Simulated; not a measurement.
# H4Cl4O6Ti2, r2SCAN: a self-consistent calculation at fixed positions

Program: an electronic-structure code (development build), plane waves with its own PAW datasets. The cell is a known structure type with other elements put in, then strained and with its atoms displaced. It was generated, and needn't be a real material.

## Input

Lengths are in Å, energies in eV and positions fractional. Keys for the starting density, mixing and convergence are left out.

```yaml
crystal:
  lattice:
    - [9.314139, -0.033962, 0.023763]
    - [-0.014313, 3.903321, -0.013597]
    - [0.017798, -0.024164, 6.898143]
  atoms:
    - { symbol: H, position: [0.107643, 0.194545, 0.026792] }
    - { symbol: H, position: [0.376836, 0.770492, 0.542697] }
    - { symbol: H, position: [0.865119, 0.190836, 0.037545] }
    - { symbol: H, position: [0.612675, 0.82215, 0.550966] }
    - { symbol: Cl, position: [0.258811, 0.218071, 0.205341] }
    - { symbol: Cl, position: [0.249841, 0.765464, 0.692308] }
    - { symbol: Cl, position: [0.754734, 0.221364, 0.191938] }
    - { symbol: Cl, position: [0.742994, 0.767255, 0.688595] }
    - { symbol: O, position: [0.003904, 0.755638, 0.212758] }
    - { symbol: O, position: [0.496688, 0.268698, 0.72577] }
    - { symbol: O, position: [0.006847, 0.2862, 0.486446] }
    - { symbol: O, position: [0.490767, 0.736488, 0.975996] }
    - { symbol: O, position: [0.999933, 0.265109, 0.927849] }
    - { symbol: O, position: [0.502252, 0.723995, 0.407511] }
    - { symbol: Ti, position: [0.995435, 0.298415, 0.26806] }
    - { symbol: Ti, position: [0.502375, 0.688976, 0.755757] }
kpoints:
  mp_grid: { grid: [2, 5, 3], shift: [0.5, 0.5, 0.5] }
magnetization:
  spin_polarized: false
scf:
  occupations: { method: fermi_dirac, width: 0.0171 }
  lower_state_search: "off"
hamiltonian:
  pseudopotentials: { kind: paw }
  xc: r2scan
basis:
  ecutwfc: 500
```

## Result

- Free energy: -12811.8822 eV per cell, -800.7426 eV per atom (its zero depends on the PAW datasets)
- Energy extrapolated to zero smearing: -12811.8695 eV per cell
- Valence electrons: 92
- k-points at the start of the run: 15
- Spin: not polarised

Electrons near each atom are the smooth valence density's integral over a sphere (radii in Å: H 0.66, Cl 1.28, O 0.95, Ti 1.40). The spheres may overlap, only waves up to 11 Å⁻¹ are summed, and the values aren't ionic charges.

| Atom | Electrons |
|---|---|
| H 1 | 0.63 |
| H 2 | 0.60 |
| H 3 | 0.63 |
| H 4 | 0.63 |
| Cl 5 | 6.06 |
| Cl 6 | 6.21 |
| Cl 7 | 6.29 |
| Cl 8 | 6.27 |
| O 9 | 5.54 |
| O 10 | 5.67 |
| O 11 | 5.84 |
| O 12 | 5.77 |
| O 13 | 5.44 |
| O 14 | 5.33 |
| Ti 15 | 13.02 |
| Ti 16 | 13.57 |

Long-wave Fourier components of the smooth valence density, as its integral over the cell times exp(-iG·r), in electrons:

| h k l | d, Å | Re | Im |
|---|---|---|---|
| 1 0 0 | 9.314 | -0.49 | -0.25 |
| 0 0 1 | 6.898 | -0.62 | -0.11 |
| 1 0 1 | 5.557 | 1.55 | -26.8 |
| 1 0 -1 | 5.530 | 1.28 | 27.3 |
| 2 0 0 | 4.657 | 29.8 | 0.68 |
| 0 1 0 | 3.903 | -5.62 | 0.00 |
| 2 0 1 | 3.869 | 1.77 | 1.47 |
| 2 0 -1 | 3.851 | -0.87 | 1.28 |
| 1 -1 0 | 3.609 | 0.75 | 26.8 |
| 1 1 0 | 3.591 | 1.27 | -26.6 |
| 0 0 2 | 3.449 | -20.9 | -2.72 |
| 0 1 -1 | 3.407 | 19.0 | -1.66 |
| 0 1 1 | 3.387 | -15.9 | -5.11 |
| 1 0 2 | 3.240 | 2.71 | -0.51 |

This state isn't known to be the ground state.
